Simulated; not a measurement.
# TiNaS2, HSE06: a self-consistent calculation at fixed positions

Program: an electronic-structure code (development build), plane waves with its own PAW datasets. The cell is strained, with displaced atoms. It was generated, and needn't be a real material.

## Input

Lengths are in Å, energies in eV and positions fractional. Keys for the starting density, mixing and convergence are left out.

```yaml
crystal:
  lattice:
    - [1.668723, 3.014266, 0.004449]
    - [-1.739385, 3.055062, 0.010016]
    - [-1.726838, 1.048464, 6.925245]
  atoms:
    - { symbol: Ti, position: [0.021237, 0.963385, 0.001326], spin: 1.0 }
    - { symbol: Na, position: [0.499588, 0.017962, 0.485092], spin: 0.0 }
    - { symbol: S, position: [0.279656, 0.444512, 0.836208], spin: 0.0 }
    - { symbol: S, position: [0.747081, 0.515707, 0.192801], spin: 0.0 }
kpoints:
  mp_grid: { grid: [6, 6, 3], shift: [0, 0, 0] }
magnetization:
  spin_polarized: true
scf:
  occupations: { method: fermi_dirac }
hamiltonian:
  pseudopotentials: { kind: paw }
  xc: hse06
basis:
  ecutwfc: 420
```

## Result

- Free energy: -5795.8462 eV per cell, -1448.9616 eV per atom (its zero depends on the PAW datasets)
- Energy extrapolated to zero smearing: -5795.8453 eV per cell
- Valence electrons: 33
- k-points at the start of the run: 56
- Spin: collinear
- Total spin moment of the cell: about 1.0 μB

Electrons near each atom are the smooth valence density's integral over a sphere (radii in Å: Ti 1.40, Na 1.40, S 1.32). The spheres may overlap, only waves up to 11 Å⁻¹ are summed, and the values aren't ionic charges. The spin moments are the program's own, from other spheres that don't overlap.

| Atom | Electrons | Spin moment, μB |
|---|---|---|
| Ti 1 | 11.43 | 0.66 |
| Na 2 | 8.25 | 0.01 |
| S 3 | 5.68 | 0.00 |
| S 4 | 5.59 | -0.01 |

Long-wave Fourier components of the smooth valence density, as its integral over the cell times exp(-iG·r), in electrons:

| h k l | d, Å | Re | Im |
|---|---|---|---|
| 0 0 1 | 6.920 | 6.98 | -1.30 |
| 0 0 2 | 3.460 | 10.7 | 1.95 |
| 1 1 0 | 3.000 | 0.02 | 1.42 |
| 0 1 1 | 2.973 | -0.75 | 1.70 |
| 1 1 1 | 2.916 | 8.82 | 0.80 |
| 1 0 0 | 2.912 | -0.02 | -0.93 |
| 0 1 0 | 2.879 | 8.52 | 0.27 |
| 1 0 -1 | 2.830 | 8.82 | -1.52 |
| 1 1 -1 | 2.614 | 16.0 | -0.13 |
| 0 1 2 | 2.604 | 15.7 | 1.64 |
| 1 0 1 | 2.559 | 15.7 | -0.88 |
| 1 1 2 | 2.455 | -2.44 | 0.38 |
| 0 1 -1 | 2.427 | -2.14 | 2.23 |
| 1 0 -2 | 2.401 | -2.34 | 0.17 |

This state isn't known to be the ground state. A hybrid can settle in a wrong state on a partly filled d or f shell, so these values are doubtful.
